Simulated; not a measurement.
# Ni2Ti4O6, PBE +U: a self-consistent calculation at fixed positions

Program: an electronic-structure code (development build), plane waves with its own PAW datasets. The cell is a known structure type with other elements put in, at an estimated volume. It was generated, and needn't be a real material.

## Input

Lengths are in Å, energies in eV and positions fractional. Keys for the starting density, mixing and convergence are left out.

```yaml
crystal:
  lattice:
    - [9.49902283, 0.0, 0.0]
    - [0.0, 4.01839424, 0.0]
    - [0.0, 0.0, 3.22876936]
  atoms:
    - { symbol: Ni, position: [0.25, 0.25, 0.3432], spin: 2.0 }
    - { symbol: Ni, position: [0.75, 0.75, 0.6568], spin: -2.0 }
    - { symbol: Ti, position: [0.0843, 0.75, 0.8067], spin: 1.0 }
    - { symbol: Ti, position: [0.4157, 0.75, 0.8067], spin: -1.0 }
    - { symbol: Ti, position: [0.5843, 0.25, 0.1933], spin: 1.0 }
    - { symbol: Ti, position: [0.9157, 0.25, 0.1933], spin: -1.0 }
    - { symbol: O, position: [0.25, 0.75, 0.437] }
    - { symbol: O, position: [0.75, 0.25, 0.563] }
    - { symbol: O, position: [0.09, 0.25, 0.866] }
    - { symbol: O, position: [0.41, 0.25, 0.866] }
    - { symbol: O, position: [0.59, 0.75, 0.134] }
    - { symbol: O, position: [0.91, 0.75, 0.134] }
kpoints:
  mp_grid: { grid: [2, 5, 6], shift: [0.0, 0.0, 0.5] }
magnetization:
  spin_polarized: true
scf:
  occupations: { method: fermi_dirac }
hamiltonian:
  pseudopotentials: { kind: paw }
  xc: pbe
  hubbard:
    projectors: all-electron-ortho-atomic
    sites: [{ species: Ni, l: d, u_eff: 6.43 }]
basis:
  ecutwfc: 420
```

## Result

- Free energy: -25084.4129 eV per cell, -2090.3677 eV per atom (its zero depends on the PAW datasets)
- Energy extrapolated to zero smearing: -25084.2648 eV per cell
- Valence electrons: 120
- k-points at the start of the run: 18
- Spin: collinear
- Total spin moment of the cell: about 0.0 μB

Electrons near each atom are the smooth valence density's integral over a sphere (radii in Å: Ni 1.38, Ti 1.40, O 0.95). The spheres may overlap, only waves up to 11 Å⁻¹ are summed, and the values aren't ionic charges. The spin moments are the program's own, from other spheres that don't overlap.

| Atom | Electrons | Spin moment, μB |
|---|---|---|
| Ni 1 | 17.77 | 0.93 |
| Ni 2 | 17.77 | -0.93 |
| Ti 3 | 11.54 | 0.02 |
| Ti 4 | 11.54 | 0.02 |
| Ti 5 | 11.54 | -0.02 |
| Ti 6 | 11.54 | -0.02 |
| O 7 | 5.78 | 0.01 |
| O 8 | 5.78 | -0.01 |
| O 9 | 5.76 | 0.01 |
| O 10 | 5.76 | 0.01 |
| O 11 | 5.76 | -0.01 |
| O 12 | 5.76 | -0.01 |

Long-wave Fourier components of the smooth valence density, as its integral over the cell times exp(-iG·r), in electrons:

| h k l | d, Å | Re | Im |
|---|---|---|---|
| 2 0 0 | 4.750 | -14.8 | 0.00 |
| 1 1 0 | 3.701 | -13.5 | 0.00 |
| 1 -1 0 | 3.701 | 13.5 | 0.00 |
| 0 0 1 | 3.229 | -1.07 | 0.00 |
| 1 0 1 | 3.057 | -5.21 | 0.00 |
| 1 0 -1 | 3.057 | 5.21 | 0.00 |
| 2 0 1 | 2.670 | 31.1 | 0.00 |
| 2 0 -1 | 2.670 | 31.1 | 0.00 |
| 0 1 1 | 2.517 | -29.7 | 0.00 |
| 0 1 -1 | 2.517 | 29.7 | 0.00 |
| 3 1 0 | 2.487 | 26.4 | 0.00 |
| 3 -1 0 | 2.487 | -26.4 | 0.00 |
| 1 1 1 | 2.433 | 5.34 | 0.00 |
| 1 1 -1 | 2.433 | 5.34 | 0.00 |

This state isn't known to be the ground state.
